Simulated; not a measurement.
# Li2Mn2Pt4, PBE: a self-consistent calculation at fixed positions

Program: an electronic-structure code (development build), plane waves with its own PAW datasets. The cell is a known structure type with other elements put in, at an estimated volume. It was generated, and needn't be a real material.

## Input

Lengths are in Å, energies in eV and positions fractional. Keys for the starting density, mixing and convergence are left out.

```yaml
crystal:
  lattice:
    - [5.199123, 0.0, 0.0]
    - [0.0, 6.538118, 0.0]
    - [0.0, 0.0, 3.191766]
  atoms:
    - { symbol: Li, position: [0.25, 0.1161, 0.25] }
    - { symbol: Li, position: [0.75, 0.8839, 0.75] }
    - { symbol: Mn, position: [0.25, 0.63477, 0.25] }
    - { symbol: Mn, position: [0.75, 0.36523, 0.75] }
    - { symbol: Pt, position: [0.75, 0.1423, 0.25] }
    - { symbol: Pt, position: [0.25, 0.8577, 0.75] }
    - { symbol: Pt, position: [0.75, 0.5993, 0.25] }
    - { symbol: Pt, position: [0.25, 0.4007, 0.75] }
kpoints:
  mp_grid: { grid: [4, 3, 6], shift: [0.5, 0.0, 0.0] }
magnetization:
  spin_polarized: false
scf:
  occupations: { method: fermi_dirac }
  lower_state_search: "off"
hamiltonian:
  pseudopotentials: { kind: paw }
  xc: pbe
basis:
  ecutwfc: 420
```

## Result

- Free energy: -58292.9983 eV per cell, -7286.6248 eV per atom (its zero depends on the PAW datasets)
- Energy extrapolated to zero smearing: -58292.8124 eV per cell
- Valence electrons: 108
- k-points at the start of the run: 16
- Spin: not polarised

Electrons near each atom are the smooth valence density's integral over a sphere (radii in Å: Li 1.40, Mn 1.40, Pt 1.40). The spheres may overlap, only waves up to 11 Å⁻¹ are summed, and the values aren't ionic charges.

| Atom | Electrons |
|---|---|
| Li 1 | 3.61 |
| Li 2 | 3.61 |
| Mn 3 | 16.09 |
| Mn 4 | 16.09 |
| Pt 5 | 17.35 |
| Pt 6 | 17.35 |
| Pt 7 | 17.30 |
| Pt 8 | 17.30 |

Long-wave Fourier components of the smooth valence density, as its integral over the cell times exp(-iG·r), in electrons:

| h k l | d, Å | Re | Im |
|---|---|---|---|
| 0 1 0 | 6.538 | -20.2 | 0.00 |
| 1 1 0 | 4.069 | 20.5 | 0.00 |
| 1 -1 0 | 4.069 | -20.5 | 0.00 |
| 0 2 0 | 3.269 | 0.12 | 0.00 |
| 0 1 1 | 2.868 | 8.59 | 0.00 |
| 0 1 -1 | 2.868 | -8.59 | 0.00 |
| 1 2 0 | 2.768 | 15.3 | 0.00 |
| 1 -2 0 | 2.768 | -15.3 | 0.00 |
| 1 0 1 | 2.720 | 16.3 | 0.00 |
| 1 0 -1 | 2.720 | -16.3 | 0.00 |
| 2 0 0 | 2.600 | -59.3 | 0.00 |
| 1 1 1 | 2.511 | 6.32 | 0.00 |
| 1 1 -1 | 2.511 | -6.32 | 0.00 |
| 1 -1 1 | 2.511 | 6.32 | 0.00 |

This state isn't known to be the ground state.
